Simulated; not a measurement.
# O4I2Bi2Li2, r2SCAN: a self-consistent calculation at fixed positions

Program: an electronic-structure code (development build), plane waves with its own PAW datasets. The cell is a known structure type with other elements put in, then strained and with its atoms displaced. It was generated, and needn't be a real material.

## Input

Lengths are in Å, energies in eV and positions fractional. Keys for the starting density, mixing and convergence are left out.

```yaml
crystal:
  lattice:
    - [5.600992, -0.006707, 0.185965]
    - [2.80827, -6.573616, 0.164464]
    - [-0.178955, 0.059349, -5.485983]
  atoms:
    - { symbol: O, position: [0.234781, 0.995345, 0.970464] }
    - { symbol: O, position: [0.767899, 0.980899, 0.483453] }
    - { symbol: O, position: [0.765117, 0.99034, 0.968767] }
    - { symbol: O, position: [0.202649, 0.013717, 0.525062] }
    - { symbol: I, position: [0.701823, 0.540423, 0.70247] }
    - { symbol: I, position: [0.241488, 0.496587, 0.241379] }
    - { symbol: Bi, position: [0.067791, 0.870247, 0.744263] }
    - { symbol: Bi, position: [0.918427, 0.189618, 0.26089] }
    - { symbol: Li, position: [0.404902, 0.203557, 0.739786] }
    - { symbol: Li, position: [0.590581, 0.757754, 0.261018] }
kpoints:
  mp_grid: { grid: [4, 3, 4], shift: [0.5, 0.5, 0.0] }
magnetization:
  spin_polarized: false
scf:
  occupations: { method: fermi_dirac }
  lower_state_search: "off"
hamiltonian:
  pseudopotentials: { kind: paw }
  xc: r2scan
basis:
  ecutwfc: 500
```

## Result

- Free energy: -42560.6954 eV per cell, -4256.0695 eV per atom (its zero depends on the PAW datasets)
- Energy extrapolated to zero smearing: -42560.6261 eV per cell
- Valence electrons: 94
- k-points at the start of the run: 24
- Spin: not polarised

Electrons near each atom are the smooth valence density's integral over a sphere (radii in Å: O 0.95, I 1.40, Bi 1.40, Li 1.40). The spheres may overlap, only waves up to 11 Å⁻¹ are summed, and the values aren't ionic charges.

| Atom | Electrons |
|---|---|
| O 1 | 5.70 |
| O 2 | 5.59 |
| O 3 | 5.60 |
| O 4 | 5.75 |
| I 5 | 15.12 |
| I 6 | 15.12 |
| Bi 7 | 13.36 |
| Bi 8 | 12.63 |
| Li 9 | 2.38 |
| Li 10 | 2.34 |

Long-wave Fourier components of the smooth valence density, as its integral over the cell times exp(-iG·r), in electrons:

| h k l | d, Å | Re | Im |
|---|---|---|---|
| 0 1 0 | 6.569 | 7.64 | 1.75 |
| 0 0 1 | 5.476 | -5.06 | 1.78 |
| 1 1 0 | 5.148 | 17.9 | -3.11 |
| 1 0 0 | 5.143 | 16.4 | 0.48 |
| 0 1 -1 | 4.252 | 18.7 | -7.38 |
| 0 1 1 | 4.162 | -13.7 | 6.63 |
| 1 1 -1 | 3.887 | -13.5 | 1.69 |
| 1 0 -1 | 3.850 | 10.4 | -1.09 |
| 1 0 1 | 3.655 | -11.3 | -7.64 |
| 1 1 1 | 3.628 | 10.9 | 6.97 |
| 1 2 0 | 3.450 | 6.53 | 0.20 |
| 1 -1 0 | 3.446 | 12.6 | 2.07 |
| 0 2 0 | 3.284 | 29.1 | -1.78 |
| 1 2 -1 | 2.998 | 35.9 | -8.81 |

This state isn't known to be the ground state.
